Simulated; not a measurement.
# Ni2S2, ωPBEh: a self-consistent calculation at fixed positions

Program: an electronic-structure code (development build), plane waves with its own PAW datasets. The cell is a known structure type with other elements put in, at an estimated volume. It was generated, and needn't be a real material.

## Input

Lengths are in Å, energies in eV and positions fractional. Keys for the starting density, mixing and convergence are left out.

```yaml
crystal:
  lattice:
    - [3.388596, 0.0, 0.0]
    - [-1.694298, 2.934614, 0.0]
    - [0.0, 0.0, 5.654867]
  atoms:
    - { symbol: Ni, position: [0.0, 0.0, 0.0], spin: 2.0 }
    - { symbol: Ni, position: [0.0, 0.0, 0.5], spin: -2.0 }
    - { symbol: S, position: [0.33333, 0.66667, 0.25] }
    - { symbol: S, position: [0.66666, 0.33333, 0.75] }
kpoints:
  mp_grid: { grid: [6, 6, 3], shift: [0, 0, 0] }
magnetization:
  spin_polarized: true
scf:
  occupations: { method: gaussian, width: 0.1347 }
hamiltonian:
  pseudopotentials: { kind: paw }
  xc: wpbeh
basis:
  ecutwfc: 420
```

## Result

- Free energy: -13485.6985 eV per cell, -3371.4246 eV per atom (its zero depends on the PAW datasets)
- Energy extrapolated to zero smearing: -13485.6985 eV per cell
- Valence electrons: 48
- k-points at the start of the run: 17
- Spin: collinear
- Total spin moment of the cell: about 0.0 μB

Electrons near each atom are the smooth valence density's integral over a sphere (radii in Å: Ni 1.38, S 1.32). The spheres may overlap, only waves up to 11 Å⁻¹ are summed, and the values aren't ionic charges. The spin moments are the program's own, from other spheres that don't overlap.

| Atom | Electrons | Spin moment, μB |
|---|---|---|
| Ni 1 | 17.55 | 1.44 |
| Ni 2 | 17.55 | -1.44 |
| S 3 | 5.58 | 0.00 |
| S 4 | 5.58 | 0.00 |

Long-wave Fourier components of the smooth valence density, as its integral over the cell times exp(-iG·r), in electrons:

| h k l | d, Å | Re | Im |
|---|---|---|---|
| 0 1 0 | 2.935 | 24.2 | 0.00 |
| 1 0 0 | 2.935 | 24.2 | 0.00 |
| 1 -1 0 | 2.935 | 24.2 | 0.00 |
| 0 0 2 | 2.827 | 21.5 | 0.00 |
| 0 1 1 | 2.605 | 3.45 | 0.00 |
| 0 1 -1 | 2.605 | -3.45 | 0.00 |
| 1 0 1 | 2.605 | -3.45 | 0.00 |
| 1 0 -1 | 2.605 | 3.45 | 0.00 |
| 1 -1 1 | 2.605 | 3.45 | 0.00 |
| 1 -1 -1 | 2.605 | -3.45 | 0.00 |
| 0 1 2 | 2.036 | 22.1 | 0.00 |
| 0 1 -2 | 2.036 | 22.1 | 0.00 |
| 1 0 2 | 2.036 | 22.1 | 0.00 |
| 1 0 -2 | 2.036 | 22.1 | 0.00 |

This state isn't known to be the ground state.
